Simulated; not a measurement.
# SnSi2Al2, PBE: a self-consistent calculation at fixed positions

Program: an electronic-structure code (development build), plane waves with its own PAW datasets. The cell is a known structure type with other elements put in, then strained and with its atoms displaced. It was generated, and needn't be a real material.

## Input

Lengths are in Å, energies in eV and positions fractional. Keys for the starting density, mixing and convergence are left out.

```yaml
crystal:
  lattice:
    - [1.970626, 3.277774, 0.016136]
    - [-2.102858, 3.354119, -0.035524]
    - [0.089737, -0.019444, 7.026396]
  atoms:
    - { symbol: Sn, position: [0.984298, 0.000784, 0.994891] }
    - { symbol: Si, position: [0.340572, 0.335924, 0.270394] }
    - { symbol: Si, position: [0.669991, 0.671689, 0.728334] }
    - { symbol: Al, position: [0.321911, 0.345074, 0.63754] }
    - { symbol: Al, position: [0.671137, 0.662852, 0.36602] }
kpoints:
  mp_grid: { grid: [5, 5, 3], shift: [0.5, 0.5, 0.0] }
magnetization:
  spin_polarized: false
scf:
  occupations: { method: gaussian, width: 0.1385 }
  lower_state_search: "off"
hamiltonian:
  pseudopotentials: { kind: paw }
  xc: pbe
basis:
  ecutwfc: 420
```

## Result

- Free energy: -8369.4527 eV per cell, -1673.8905 eV per atom (its zero depends on the PAW datasets)
- Energy extrapolated to zero smearing: -8369.4472 eV per cell
- Valence electrons: 28
- k-points at the start of the run: 38
- Spin: not polarised

Electrons near each atom are the smooth valence density's integral over a sphere (radii in Å: Sn 1.40, Si 1.40, Al 1.40). The spheres may overlap, only waves up to 11 Å⁻¹ are summed, and the values aren't ionic charges.

| Atom | Electrons |
|---|---|
| Sn 1 | 12.14 |
| Si 2 | 3.60 |
| Si 3 | 3.64 |
| Al 4 | 2.41 |
| Al 5 | 2.41 |

Long-wave Fourier components of the smooth valence density, as its integral over the cell times exp(-iG·r), in electrons:

| h k l | d, Å | Re | Im |
|---|---|---|---|
| 0 0 1 | 7.025 | 8.59 | 0.42 |
| 0 1 0 | 3.530 | 6.55 | 0.02 |
| 0 0 2 | 3.512 | 5.74 | 0.57 |
| 1 0 0 | 3.410 | 6.64 | 0.93 |
| 1 1 0 | 3.314 | 6.63 | 0.90 |
| 0 1 -1 | 3.186 | 10.7 | -0.38 |
| 0 1 1 | 3.123 | 7.63 | 0.22 |
| 1 0 1 | 3.091 | 7.48 | 1.16 |
| 1 0 -1 | 3.046 | 9.97 | 0.44 |
| 1 1 -1 | 3.003 | 7.34 | 0.63 |
| 1 1 1 | 2.992 | 9.77 | 0.89 |
| 0 1 -2 | 2.521 | 7.41 | -0.49 |
| 1 0 2 | 2.470 | 7.24 | 1.06 |
| 0 1 2 | 2.460 | 7.33 | 0.39 |

This state isn't known to be the ground state.
